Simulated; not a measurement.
# Cl6Cr2Tl2, PBE: a self-consistent calculation at fixed positions

Program: an electronic-structure code (development build), plane waves with its own PAW datasets. The cell is a known structure type with other elements put in, then strained and with its atoms displaced. It was generated, and needn't be a real material.

## Input

Lengths are in Å, energies in eV and positions fractional. Keys for the starting density, mixing and convergence are left out.

```yaml
crystal:
  lattice:
    - [3.594574, 6.174921, 0.024426]
    - [-3.489037, 6.113989, 0.052905]
    - [-0.024418, 0.038281, 6.048248]
  atoms:
    - { symbol: Cl, position: [0.181207, 0.673396, 0.266107] }
    - { symbol: Cl, position: [0.310663, 0.836176, 0.768428] }
    - { symbol: Cl, position: [0.159504, 0.131522, 0.291454] }
    - { symbol: Cl, position: [0.83545, 0.329729, 0.732862] }
    - { symbol: Cl, position: [0.678103, 0.175353, 0.267137] }
    - { symbol: Cl, position: [0.807813, 0.878248, 0.78007] }
    - { symbol: Cr, position: [0.002754, 0.96521, 0.967851], spin: 3.0 }
    - { symbol: Cr, position: [0.00291, 0.985753, 0.500436], spin: -3.0 }
    - { symbol: Tl, position: [0.324259, 0.374059, 0.741272] }
    - { symbol: Tl, position: [0.659773, 0.670592, 0.258717] }
kpoints:
  mp_grid: { grid: [3, 3, 3], shift: [0.5, 0.5, 0.5] }
magnetization:
  spin_polarized: true
  magnetic_field: -160.42
scf:
  occupations: { method: methfessel_paxton, width: 0.1054 }
hamiltonian:
  pseudopotentials: { kind: paw }
  xc: pbe
basis:
  ecutwfc: 420
```

## Result

- Free energy: -36129.5164 eV per cell, -3612.9516 eV per atom (its zero depends on the PAW datasets)
- Energy extrapolated to zero smearing: -36129.5187 eV per cell
- Valence electrons: 96
- k-points at the start of the run: 14
- Spin: collinear
- Total spin moment of the cell: about -0.4 μB

Electrons near each atom are the smooth valence density's integral over a sphere (radii in Å: Cl 1.28, Cr 1.40, Tl 1.40). The spheres may overlap, only waves up to 11 Å⁻¹ are summed, and the values aren't ionic charges. The spin moments are the program's own, from other spheres that don't overlap.

| Atom | Electrons | Spin moment, μB |
|---|---|---|
| Cl 1 | 6.25 | -0.01 |
| Cl 2 | 6.29 | 0.00 |
| Cl 3 | 6.26 | 0.00 |
| Cl 4 | 6.21 | -0.03 |
| Cl 5 | 6.21 | 0.02 |
| Cl 6 | 6.35 | -0.03 |
| Cr 7 | 13.38 | -3.05 |
| Cr 8 | 13.28 | 2.94 |
| Tl 9 | 11.08 | -0.01 |
| Tl 10 | 11.07 | 0.00 |

Long-wave Fourier components of the smooth valence density, as its integral over the cell times exp(-iG·r), in electrons:

| h k l | d, Å | Re | Im |
|---|---|---|---|
| 1 0 0 | 6.183 | 20.3 | -0.86 |
| 1 1 0 | 6.143 | 26.0 | 3.41 |
| 0 1 0 | 6.091 | 20.2 | 5.07 |
| 0 0 1 | 6.048 | -3.04 | 2.58 |
| 1 1 1 | 4.338 | -10.7 | 5.27 |
| 1 0 -1 | 4.325 | -8.08 | -2.07 |
| 1 0 1 | 4.322 | 6.97 | 4.07 |
| 0 1 1 | 4.321 | 7.72 | 4.59 |
| 1 1 -1 | 4.283 | 9.48 | 0.11 |
| 0 1 -1 | 4.263 | -6.62 | 3.30 |
| 2 1 0 | 3.572 | 28.2 | -0.98 |
| 1 -1 0 | 3.541 | 26.7 | 0.28 |
| 1 2 0 | 3.519 | 26.9 | 2.28 |
| 2 0 0 | 3.091 | -1.50 | -2.24 |

This state isn't known to be the ground state.
